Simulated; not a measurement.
# Li2YF8Hf, a composed functional: a self-consistent calculation at fixed positions

Program: an electronic-structure code (development build), plane waves with its own PAW datasets. The cell is a known structure type with other elements put in, then strained and with its atoms displaced. It was generated, and needn't be a real material.

## Input

Lengths are in Å, energies in eV and positions fractional. Keys for the starting density, mixing and convergence are left out.

```yaml
crystal:
  lattice:
    - [0.005761, 5.141764, -0.01152]
    - [5.102874, 0.005761, -0.042212]
    - [2.59782, 2.585634, -5.261619]
  atoms:
    - { symbol: Li, position: [0.49191, 0.484066, 0.998701] }
    - { symbol: "Y", position: [0.989073, 0.997831, 0.00944] }
    - { symbol: F, position: [0.556208, 0.690258, 0.1839] }
    - { symbol: F, position: [0.283807, 0.748277, 0.827953] }
    - { symbol: F, position: [0.252536, 0.12461, 0.179287] }
    - { symbol: F, position: [0.870248, 0.439951, 0.820703] }
    - { symbol: F, position: [0.011012, 0.609331, 0.362773] }
    - { symbol: F, position: [0.400667, 0.371851, 0.647168] }
    - { symbol: F, position: [0.622573, 0.032619, 0.362061] }
    - { symbol: F, position: [0.954992, 0.988148, 0.653841] }
    - { symbol: Hf, position: [0.263077, 0.768768, 0.496815] }
    - { symbol: Li, position: [0.755222, 0.246315, 0.498938] }
kpoints:
  mp_grid: { grid: [4, 4, 4], shift: [0.5, 0.0, 0.0] }
magnetization:
  spin_polarized: false
scf:
  occupations: { method: cold, width: 0.1184 }
  lower_state_search: "off"
hamiltonian:
  pseudopotentials: { kind: paw }
  xc: { exchange: r2scan, correlation: pbe }
basis:
  ecutwfc: 500
```

## Result

- Free energy: -26499.0033 eV per cell, -2208.2503 eV per atom (its zero depends on the PAW datasets)
- Energy extrapolated to zero smearing: -26498.9867 eV per cell
- Valence electrons: 99
- k-points at the start of the run: 32
- Spin: not polarised

Electrons near each atom are the smooth valence density's integral over a sphere (radii in Å: Li 1.40, Y 1.40, F 0.96, Hf 1.40). The spheres may overlap, only waves up to 11 Å⁻¹ are summed, and the values aren't ionic charges.

| Atom | Electrons |
|---|---|
| Li 1 | 3.67 |
| Y 2 | 8.88 |
| F 3 | 6.81 |
| F 4 | 6.82 |
| F 5 | 6.83 |
| F 6 | 6.80 |
| F 7 | 6.81 |
| F 8 | 6.80 |
| F 9 | 6.87 |
| F 10 | 6.82 |
| Hf 11 | 24.41 |
| Li 12 | 3.63 |

Long-wave Fourier components of the smooth valence density, as its integral over the cell times exp(-iG·r), in electrons:

| h k l | d, Å | Re | Im |
|---|---|---|---|
| 0 0 1 | 5.234 | -18.8 | -0.43 |
| 1 0 1 | 4.623 | 5.87 | 22.7 |
| 0 1 1 | 4.617 | 3.03 | -23.0 |
| 1 0 0 | 4.607 | 3.29 | -22.2 |
| 0 1 0 | 4.557 | 7.12 | 22.7 |
| 1 1 1 | 3.626 | -14.0 | 4.21 |
| 1 -1 0 | 3.618 | -14.2 | -1.51 |
| 1 1 2 | 3.002 | 22.5 | -2.89 |
| 1 -1 -1 | 2.988 | 23.3 | 0.64 |
| 1 -1 1 | 2.964 | 25.0 | 0.08 |
| 1 1 0 | 2.960 | 24.1 | -2.61 |
| 0 1 2 | 2.903 | -2.24 | 6.34 |
| 1 0 2 | 2.893 | -2.95 | -6.48 |
| 1 0 -1 | 2.881 | 0.74 | 5.41 |

This state isn't known to be the ground state.
